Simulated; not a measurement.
# K4I3Hg, PBEsol with spin-orbit coupling: a self-consistent calculation at fixed positions

Program: an electronic-structure code (development build), plane waves with its own PAW datasets. The cell is a crystal's, with a point defect. It was generated, and needn't be a real material.

## Input

Lengths are in Å, energies in eV and positions fractional. Keys for the starting density, mixing and convergence are left out.

```yaml
crystal:
  lattice:
    - [-3.373111, 3.370517, 6.71671]
    - [3.366754, -3.33451, 6.695528]
    - [3.347051, 3.329633, 0.007412]
  atoms:
    - { symbol: K, position: [0.000851, 0.999569, 0.024995] }
    - { symbol: K, position: [0.993992, 0.481722, 0.499278] }
    - { symbol: K, position: [0.51428, 0.992685, 0.510679] }
    - { symbol: K, position: [0.498282, 0.503985, 0.05654] }
    - { symbol: I, position: [0.258832, 0.231138, 0.036539] }
    - { symbol: I, position: [0.257865, 0.736023, 0.515458] }
    - { symbol: Hg, position: [0.732822, 0.252037, 0.493926] }
    - { symbol: I, position: [0.761679, 0.727506, 0.013726] }
kpoints:
  mp_grid: { grid: [3, 3, 4], shift: [0.0, 0.5, 0.5] }
magnetization:
  noncollinear: true
  spin_orbit: true
scf:
  occupations: { method: gaussian, width: 0.0275 }
hamiltonian:
  pseudopotentials: { kind: paw_fr }
  xc: pbesol
total_charge: 1
basis:
  ecutwfc: 420
```

## Result

- Free energy: -42092.1818 eV per cell, -5261.5227 eV per atom (its zero depends on the PAW datasets)
- Energy extrapolated to zero smearing: -42092.1818 eV per cell
- Valence electrons: 106
- k-points at the start of the run: 18
- Spin: spinor wavefunctions, with every site's spin moment under 0.01 μB

Electrons near each atom are the smooth valence density's integral over a sphere (radii in Å: K 1.40, I 1.40, Hg 1.40). The spheres may overlap, only waves up to 11 Å⁻¹ are summed, and the values aren't ionic charges.

| Atom | Electrons |
|---|---|
| K 1 | 7.83 |
| K 2 | 7.85 |
| K 3 | 7.85 |
| K 4 | 7.86 |
| I 5 | 15.12 |
| I 6 | 15.13 |
| Hg 7 | 18.49 |
| I 8 | 15.13 |

Long-wave Fourier components of the smooth valence density, as its integral over the cell times exp(-iG·r), in electrons:

| h k l | d, Å | Re | Im |
|---|---|---|---|
| 1 0 0 | 7.772 | -2.47 | 3.38 |
| 0 1 0 | 7.740 | -1.95 | -3.05 |
| 1 1 0 | 6.706 | 2.67 | -0.67 |
| 1 -1 0 | 4.753 | -2.84 | -3.75 |
| 0 0 1 | 4.721 | -3.49 | -6.59 |
| 2 1 0 | 4.053 | -3.32 | 0.25 |
| 0 1 1 | 4.041 | -2.29 | 4.93 |
| 1 0 -1 | 4.039 | 2.81 | -4.07 |
| 1 2 0 | 4.039 | -0.21 | -0.71 |
| 1 0 1 | 4.031 | 2.73 | -2.39 |
| 0 1 -1 | 4.020 | 4.80 | 2.21 |
| 2 0 0 | 3.886 | -26.8 | 0.62 |
| 0 2 0 | 3.870 | -26.4 | -6.38 |
| 1 1 1 | 3.866 | -27.5 | -1.91 |

This state isn't known to be the ground state.
